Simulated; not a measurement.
# H2Y2Ge, PBE: a self-consistent calculation at fixed positions

Program: an electronic-structure code (development build), plane waves with its own PAW datasets. The cell is a known structure type with other elements put in, at an estimated volume. It was generated, and needn't be a real material.

## Input

Lengths are in Å, energies in eV and positions fractional. Keys for the starting density, mixing and convergence are left out.

```yaml
crystal:
  lattice:
    - [1.932905, 3.347887, 0.0]
    - [-1.932905, 3.347887, 0.0]
    - [0.0, 0.0, 6.342165]
  atoms:
    - { symbol: H, position: [0.3333, 0.3334, 0.607] }
    - { symbol: H, position: [0.6667, 0.6666, 0.393] }
    - { symbol: "Y", position: [0.3333, 0.3334, 0.2265] }
    - { symbol: "Y", position: [0.6667, 0.6666, 0.7735] }
    - { symbol: Ge, position: [0.0, 0.0, 0.0] }
kpoints:
  mp_grid: { grid: [5, 5, 3], shift: [0.0, 0.0, 0.5] }
magnetization:
  spin_polarized: false
scf:
  occupations: { method: methfessel_paxton, width: 0.1313 }
  lower_state_search: "off"
hamiltonian:
  pseudopotentials: { kind: paw }
  xc: pbe
basis:
  ecutwfc: 420
```

## Result

- Free energy: -12026.2712 eV per cell, -2405.2542 eV per atom (its zero depends on the PAW datasets)
- Energy extrapolated to zero smearing: -12026.2712 eV per cell
- Valence electrons: 38
- k-points at the start of the run: 24
- Spin: not polarised

Electrons near each atom are the smooth valence density's integral over a sphere (radii in Å: H 0.66, Y 1.40, Ge 1.40). The spheres may overlap, only waves up to 11 Å⁻¹ are summed, and the values aren't ionic charges.

| Atom | Electrons |
|---|---|
| H 1 | 0.63 |
| H 2 | 0.63 |
| Y 3 | 9.04 |
| Y 4 | 9.04 |
| Ge 5 | 13.56 |

Long-wave Fourier components of the smooth valence density, as its integral over the cell times exp(-iG·r), in electrons:

| h k l | d, Å | Re | Im |
|---|---|---|---|
| 0 0 1 | 6.342 | 14.1 | 0.00 |
| 0 1 0 | 3.348 | 3.66 | 0.00 |
| 1 0 0 | 3.348 | 3.67 | 0.00 |
| 1 1 0 | 3.348 | 3.67 | 0.00 |
| 0 0 2 | 3.171 | -0.21 | 0.00 |
| 0 1 1 | 2.961 | 1.48 | 0.00 |
| 0 1 -1 | 2.961 | 17.6 | 0.00 |
| 1 0 1 | 2.961 | 1.48 | 0.00 |
| 1 0 -1 | 2.961 | 17.6 | 0.00 |
| 1 1 1 | 2.961 | 17.6 | 0.00 |
| 1 1 -1 | 2.961 | 1.48 | 0.00 |
| 0 1 2 | 2.302 | 8.71 | 0.00 |
| 0 1 -2 | 2.302 | 14.3 | 0.00 |
| 1 0 2 | 2.302 | 8.71 | 0.00 |

This state isn't known to be the ground state.
